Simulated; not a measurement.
# Lu4S8Mg2, r2SCAN: a self-consistent calculation at fixed positions

Program: an electronic-structure code (development build), plane waves with its own PAW datasets. The cell is a known structure type with other elements put in, at an estimated volume, with no exact symmetry. It was generated, and needn't be a real material.

## Input

Lengths are in Å, energies in eV and positions fractional. Keys for the starting density, mixing and convergence are left out.

```yaml
crystal:
  lattice:
    - [-0.09269035, 5.44878566, 5.56497418]
    - [5.42246726, -0.19360576, 5.66588959]
    - [5.34941019, 5.47664299, -0.12054869]
  atoms:
    - { symbol: Lu, position: [0.62064, 0.629673, 0.624107] }
    - { symbol: Lu, position: [0.134754, 0.634981, 0.615701] }
    - { symbol: Lu, position: [0.628523, 0.624363, 0.126493] }
    - { symbol: Lu, position: [0.626149, 0.115582, 0.636264] }
    - { symbol: S, position: [0.378358, 0.364915, 0.381519] }
    - { symbol: S, position: [0.377201, 0.878004, 0.871092] }
    - { symbol: S, position: [0.367152, 0.376493, 0.892156] }
    - { symbol: S, position: [0.887214, 0.368319, 0.877167] }
    - { symbol: S, position: [0.865197, 0.386211, 0.362657] }
    - { symbol: S, position: [0.887183, 0.876988, 0.881821] }
    - { symbol: S, position: [0.368905, 0.872713, 0.377433] }
    - { symbol: S, position: [0.862141, 0.881699, 0.361386] }
    - { symbol: Mg, position: [0.007791, 0.005626, 0.006833] }
    - { symbol: Mg, position: [0.251103, 0.257699, 0.252818] }
kpoints:
  mp_grid: { grid: [3, 3, 3], shift: [0.0, 0.0, 0.5] }
magnetization:
  spin_polarized: false
scf:
  occupations: { method: fermi_dirac }
  lower_state_search: "off"
hamiltonian:
  pseudopotentials: { kind: paw }
  xc: r2scan
basis:
  ecutwfc: 500
```

## Result

- Free energy: -70102.4024 eV per cell, -5007.3145 eV per atom (its zero depends on the PAW datasets)
- Energy extrapolated to zero smearing: -70102.4024 eV per cell
- Valence electrons: 168
- k-points at the start of the run: 14
- Spin: not polarised

Electrons near each atom are the smooth valence density's integral over a sphere (radii in Å: Lu 1.40, S 1.32, Mg 1.40). The spheres may overlap, only waves up to 11 Å⁻¹ are summed, and the values aren't ionic charges.

| Atom | Electrons |
|---|---|
| Lu 1 | 22.70 |
| Lu 2 | 22.69 |
| Lu 3 | 22.72 |
| Lu 4 | 22.67 |
| S 5 | 5.44 |
| S 6 | 5.44 |
| S 7 | 5.40 |
| S 8 | 5.38 |
| S 9 | 5.43 |
| S 10 | 5.41 |
| S 11 | 5.43 |
| S 12 | 5.41 |
| Mg 13 | 9.25 |
| Mg 14 | 9.16 |

Long-wave Fourier components of the smooth valence density, as its integral over the cell times exp(-iG·r), in electrons:

| h k l | d, Å | Re | Im |
|---|---|---|---|
| 0 1 0 | 6.552 | -20.7 | 24.6 |
| 0 0 1 | 6.434 | -22.0 | 21.4 |
| 1 0 0 | 6.401 | -23.6 | 21.2 |
| 1 1 1 | 6.256 | -23.2 | -21.4 |
| 1 1 0 | 5.672 | 0.85 | -0.43 |
| 1 0 1 | 5.554 | 2.24 | -0.42 |
| 0 1 1 | 5.430 | -0.36 | -0.06 |
| 0 1 -1 | 4.049 | 15.6 | -6.59 |
| 1 -1 0 | 3.943 | 15.5 | 2.06 |
| 1 0 -1 | 3.931 | 15.6 | 3.81 |
| 1 2 1 | 3.914 | 15.2 | -5.45 |
| 2 1 1 | 3.893 | 15.4 | -0.62 |
| 1 1 2 | 3.825 | 15.2 | -2.19 |
| 1 2 0 | 3.443 | 31.9 | 36.8 |

This state isn't known to be the ground state.
